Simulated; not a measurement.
# SnAs4Zn2, r2SCAN: a self-consistent calculation at fixed positions

Program: an electronic-structure code (development build), plane waves with its own PAW datasets. The cell is a crystal's, with a point defect. It was generated, and needn't be a real material.

## Input

Lengths are in Å, energies in eV and positions fractional. Keys for the starting density, mixing and convergence are left out.

```yaml
crystal:
  lattice:
    - [-0.00548, 5.890331, -0.00392]
    - [5.872681, -0.00548, -0.003786]
    - [2.937386, 2.946345, -5.88535]
  atoms:
    - { symbol: Sn, position: [0.569605, 0.505273, 0.974159] }
    - { symbol: As, position: [0.396393, 0.376166, 0.696459] }
    - { symbol: As, position: [0.624877, 0.177193, 0.275369] }
    - { symbol: As, position: [0.870718, 0.865126, 0.793656] }
    - { symbol: As, position: [0.105727, 0.61033, 0.285335] }
    - { symbol: Zn, position: [0.013663, 0.015896, 0.001038] }
    - { symbol: Zn, position: [0.769127, 0.228569, 0.494717] }
kpoints:
  mp_grid: { grid: [4, 4, 3], shift: [0.0, 0.5, 0.0] }
magnetization:
  spin_polarized: false
scf:
  occupations: { method: fermi_dirac }
  lower_state_search: "off"
hamiltonian:
  pseudopotentials: { kind: paw }
  xc: r2scan
basis:
  ecutwfc: 500
```

## Result

- Free energy: -32144.4655 eV per cell, -4592.0665 eV per atom (its zero depends on the PAW datasets)
- Energy extrapolated to zero smearing: -32144.3861 eV per cell
- Valence electrons: 98
- k-points at the start of the run: 24
- Spin: not polarised

Electrons near each atom are the smooth valence density's integral over a sphere (radii in Å: Sn 1.40, As 1.40, Zn 1.40). The spheres may overlap, only waves up to 11 Å⁻¹ are summed, and the values aren't ionic charges.

| Atom | Electrons |
|---|---|
| Sn 1 | 12.43 |
| As 2 | 13.79 |
| As 3 | 14.14 |
| As 4 | 14.18 |
| As 5 | 13.75 |
| Zn 6 | 11.14 |
| Zn 7 | 11.51 |

Long-wave Fourier components of the smooth valence density, as its integral over the cell times exp(-iG·r), in electrons:

| h k l | d, Å | Re | Im |
|---|---|---|---|
| 0 0 1 | 5.881 | 5.79 | 0.73 |
| 1 0 1 | 5.270 | 3.24 | -4.88 |
| 1 0 0 | 5.264 | 1.03 | 17.0 |
| 0 1 1 | 5.257 | -0.13 | 17.0 |
| 0 1 0 | 5.252 | -4.34 | -13.7 |
| 1 -1 0 | 4.163 | 10.2 | -7.51 |
| 1 1 1 | 4.155 | 8.42 | -11.1 |
| 1 -1 1 | 3.398 | 27.7 | 38.1 |
| 1 -1 -1 | 3.398 | 30.6 | -47.3 |
| 1 1 2 | 3.397 | 18.2 | -40.6 |
| 1 1 0 | 3.391 | 27.4 | 36.6 |
| 1 0 2 | 3.266 | -6.99 | 16.3 |
| 0 1 2 | 3.263 | -3.70 | -3.74 |
| 1 0 -1 | 3.262 | 4.60 | 1.55 |

This state isn't known to be the ground state.
